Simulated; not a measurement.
# Au2Se4Sr2, CAM-B3LYP: a self-consistent calculation at fixed positions

Program: an electronic-structure code (development build), plane waves with its own PAW datasets. The cell is a known structure type with other elements put in, at an estimated volume. It was generated, and needn't be a real material.

## Input

Lengths are in Å, energies in eV and positions fractional. Keys for the starting density, mixing and convergence are left out.

```yaml
crystal:
  lattice:
    - [7.66747, 0.0, 0.0]
    - [0.0, 7.66747, 0.0]
    - [0.0, 0.0, 3.649991]
  atoms:
    - { symbol: Au, position: [0.5, 0.0, 0.0] }
    - { symbol: Au, position: [0.0, 0.5, 0.0] }
    - { symbol: Se, position: [0.347, 0.1528, 0.5] }
    - { symbol: Se, position: [0.8472, 0.347, 0.5] }
    - { symbol: Se, position: [0.653, 0.8472, 0.5] }
    - { symbol: Se, position: [0.1528, 0.653, 0.5] }
    - { symbol: Sr, position: [0.0, 0.0, 0.0] }
    - { symbol: Sr, position: [0.5, 0.5, 0.0] }
kpoints:
  mp_grid: { grid: [1, 1, 3], shift: [0, 0, 0] }
magnetization:
  spin_polarized: false
scf:
  occupations: { method: fermi_dirac }
hamiltonian:
  pseudopotentials: { kind: paw }
  xc: cam_b3lyp
basis:
  ecutwfc: 420
```

## Result

The hybrid ran on the mesh above. Its free energy and density were then corrected to a 3×3×5 mesh, by adding the change that a BLYP run showed between the two meshes.

- Free energy: -55415.5215 eV per cell, -6926.9402 eV per atom (its zero depends on the PAW datasets)
- Valence electrons: 122
- k-points at the start of the run: 2
- Spin: not polarised

Electrons near each atom are the smooth valence density's integral over a sphere (radii in Å: Au 1.40, Se 1.40, Sr 1.40). The spheres may overlap, only waves up to 11 Å⁻¹ are summed, and the values aren't ionic charges.

| Atom | Electrons |
|---|---|
| Au 1 | 18.08 |
| Au 2 | 18.08 |
| Se 3 | 15.20 |
| Se 4 | 15.20 |
| Se 5 | 15.20 |
| Se 6 | 15.20 |
| Sr 7 | 7.89 |
| Sr 8 | 7.88 |

Long-wave Fourier components of the smooth valence density, as its integral over the cell times exp(-iG·r), in electrons:

| h k l | d, Å | Re | Im |
|---|---|---|---|
| 0 1 0 | 7.668 | 0.03 | 0.00 |
| 1 0 0 | 7.668 | 0.03 | 0.00 |
| 1 1 0 | 5.422 | -36.3 | 0.00 |
| 1 -1 0 | 5.422 | -36.3 | 0.00 |
| 0 2 0 | 3.834 | 22.0 | 0.00 |
| 2 0 0 | 3.834 | 22.0 | 0.00 |
| 0 0 1 | 3.650 | -10.8 | 0.00 |
| 1 2 0 | 3.429 | -36.3 | 0.00 |
| 1 -2 0 | 3.429 | 36.3 | 0.00 |
| 2 1 0 | 3.429 | 36.3 | 0.00 |
| 2 -1 0 | 3.429 | -36.3 | 0.00 |
| 0 1 1 | 3.296 | -0.02 | 0.00 |
| 0 1 -1 | 3.296 | -0.02 | 0.00 |
| 1 0 1 | 3.296 | -0.02 | 0.00 |

This state isn't known to be the ground state.
